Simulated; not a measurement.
# BaPtGe3, a composed functional: a self-consistent calculation at fixed positions

Program: an electronic-structure code (development build), plane waves with its own PAW datasets. The cell matches entry 8102935 of the Crystallography Open Database, at 0.993 times its volume per atom.

## Input

Lengths are in Å, energies in eV and positions fractional. Keys for the starting density, mixing and convergence are left out.

```yaml
crystal:
  lattice:
    - [0.0, 4.553071, 0.0]
    - [4.553071, 0.0, 0.0]
    - [2.276536, 2.276536, -5.105244]
  atoms:
    - { symbol: Ba, position: [0.0, 0.0, 0.0] }
    - { symbol: Pt, position: [0.6479, 0.6479, 0.7042] }
    - { symbol: Ge, position: [0.4004, 0.4004, 0.1992] }
    - { symbol: Ge, position: [0.7537, 0.2537, 0.4926] }
    - { symbol: Ge, position: [0.2537, 0.7537, 0.4926] }
kpoints:
  mp_grid: { grid: [3, 3, 2], shift: [0, 0, 0] }
magnetization:
  spin_polarized: false
scf:
  occupations: { method: fermi_dirac, width: 0.0279 }
hamiltonian:
  pseudopotentials: { kind: paw }
  xc: { preset: r2scan0, exx: 0.172 }
basis:
  ecutwfc: 500
```

## Result

The hybrid ran on the mesh above. Its free energy and density were then corrected to a 4×4×4 mesh, by adding the change that an r2SCAN run showed between the two meshes.

- Free energy: -31409.2094 eV per cell, -6281.8419 eV per atom (its zero depends on the PAW datasets)
- Valence electrons: 70
- k-points at the start of the run: 8
- Spin: not polarised

Electrons near each atom are the smooth valence density's integral over a sphere (radii in Å: Ba 1.40, Pt 1.40, Ge 1.40). The spheres may overlap, only waves up to 11 Å⁻¹ are summed, and the values aren't ionic charges.

| Atom | Electrons |
|---|---|
| Ba 1 | 7.32 |
| Pt 2 | 17.23 |
| Ge 3 | 13.01 |
| Ge 4 | 13.01 |
| Ge 5 | 13.01 |

Long-wave Fourier components of the smooth valence density, as its integral over the cell times exp(-iG·r), in electrons:

| h k l | d, Å | Re | Im |
|---|---|---|---|
| 0 0 1 | 5.105 | -17.9 | 1.84 |
| 0 1 0 | 4.158 | -12.0 | 4.44 |
| 0 1 1 | 4.158 | -12.0 | -4.44 |
| 1 0 0 | 4.158 | -12.0 | 4.44 |
| 1 0 1 | 4.158 | -12.0 | -4.44 |
| 1 1 1 | 3.220 | 5.34 | 0.00 |
| 1 -1 0 | 3.220 | 5.34 | 0.00 |
| 0 1 2 | 2.726 | 14.8 | 5.31 |
| 0 1 -1 | 2.726 | 14.8 | -5.32 |
| 1 0 2 | 2.726 | 14.8 | 5.31 |
| 1 0 -1 | 2.726 | 14.8 | -5.32 |
| 1 1 0 | 2.723 | 21.0 | -1.62 |
| 1 1 2 | 2.723 | 21.0 | 1.62 |
| 1 -1 1 | 2.723 | 21.0 | 1.62 |

This state isn't known to be the ground state.
